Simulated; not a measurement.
# Cu6P2Se8, PBE: a self-consistent calculation at fixed positions

Program: an electronic-structure code (development build), plane waves with its own PAW datasets. The cell is strained, with displaced atoms. It was generated, and needn't be a real material.

## Input

Lengths are in Å, energies in eV and positions fractional. Keys for the starting density, mixing and convergence are left out.

```yaml
crystal:
  lattice:
    - [7.262309, -0.147717, -0.112638]
    - [-0.127835, 6.345936, 0.076205]
    - [-0.09338, 0.073002, 6.522875]
  atoms:
    - { symbol: Cu, position: [0.012567, 0.169647, 0.490642] }
    - { symbol: Cu, position: [0.495591, 0.833116, 0.999753] }
    - { symbol: Cu, position: [0.258415, 0.334086, 0.005394] }
    - { symbol: Cu, position: [0.24934, 0.673958, 0.500644] }
    - { symbol: Cu, position: [0.757523, 0.350709, 0.999144] }
    - { symbol: Cu, position: [0.748409, 0.663171, 0.50495] }
    - { symbol: P, position: [0.001788, 0.840454, 0.999708] }
    - { symbol: P, position: [0.500073, 0.16754, 0.503585] }
    - { symbol: Se, position: [0.992543, 0.830348, 0.374997] }
    - { symbol: Se, position: [0.502599, 0.167811, 0.87161] }
    - { symbol: Se, position: [0.012921, 0.173239, 0.873418] }
    - { symbol: Se, position: [0.498023, 0.834682, 0.370059] }
    - { symbol: Se, position: [0.241195, 0.332602, 0.375715] }
    - { symbol: Se, position: [0.249353, 0.672892, 0.881702] }
    - { symbol: Se, position: [0.747366, 0.330843, 0.369204] }
    - { symbol: Se, position: [0.76052, 0.671312, 0.880725] }
kpoints:
  mp_grid: { grid: [3, 3, 3], shift: [0.5, 0.5, 0.0] }
magnetization:
  spin_polarized: false
scf:
  occupations: { method: fermi_dirac }
  lower_state_search: "off"
hamiltonian:
  pseudopotentials: { kind: paw }
  xc: pbe
basis:
  ecutwfc: 420
```

## Result

- Free energy: -85014.7265 eV per cell, -5313.4204 eV per atom (its zero depends on the PAW datasets)
- Energy extrapolated to zero smearing: -85014.6745 eV per cell
- Valence electrons: 252
- k-points at the start of the run: 14
- Spin: not polarised

Electrons near each atom are the smooth valence density's integral over a sphere (radii in Å: Cu 1.40, P 1.39, Se 1.40). The spheres may overlap, only waves up to 11 Å⁻¹ are summed, and the values aren't ionic charges.

| Atom | Electrons |
|---|---|
| Cu 1 | 19.13 |
| Cu 2 | 19.04 |
| Cu 3 | 19.04 |
| Cu 4 | 18.95 |
| Cu 5 | 19.00 |
| Cu 6 | 18.97 |
| P 7 | 4.88 |
| P 8 | 4.73 |
| Se 9 | 15.34 |
| Se 10 | 15.30 |
| Se 11 | 15.37 |
| Se 12 | 15.34 |
| Se 13 | 15.50 |
| Se 14 | 15.41 |
| Se 15 | 15.32 |
| Se 16 | 15.48 |

Long-wave Fourier components of the smooth valence density, as the integral over the cell of the density times exp(-iG·r), in electrons:

| h k l | d, Å | Re | Im |
|---|---|---|---|
| 1 0 0 | 7.256 | 1.29 | -2.44 |
| 0 0 1 | 6.519 | 1.14 | -1.95 |
| 0 1 0 | 6.341 | -14.9 | 1.11 |
| 1 0 -1 | 4.921 | -27.4 | 0.82 |
| 1 -1 0 | 4.872 | 0.57 | 20.0 |
| 1 0 1 | 4.781 | -27.1 | -0.40 |
| 1 1 0 | 4.683 | -3.67 | -27.0 |
| 0 1 1 | 4.597 | -2.87 | -21.7 |
| 0 1 -1 | 4.496 | -1.03 | -21.8 |
| 1 -1 -1 | 3.973 | -16.3 | -1.03 |
| 1 -1 1 | 3.836 | -11.0 | -1.60 |
| 1 1 -1 | 3.808 | -12.4 | 0.72 |
| 1 1 1 | 3.799 | -14.0 | -1.29 |
| 2 0 0 | 3.628 | -27.0 | -0.12 |

This state isn't known to be the ground state.
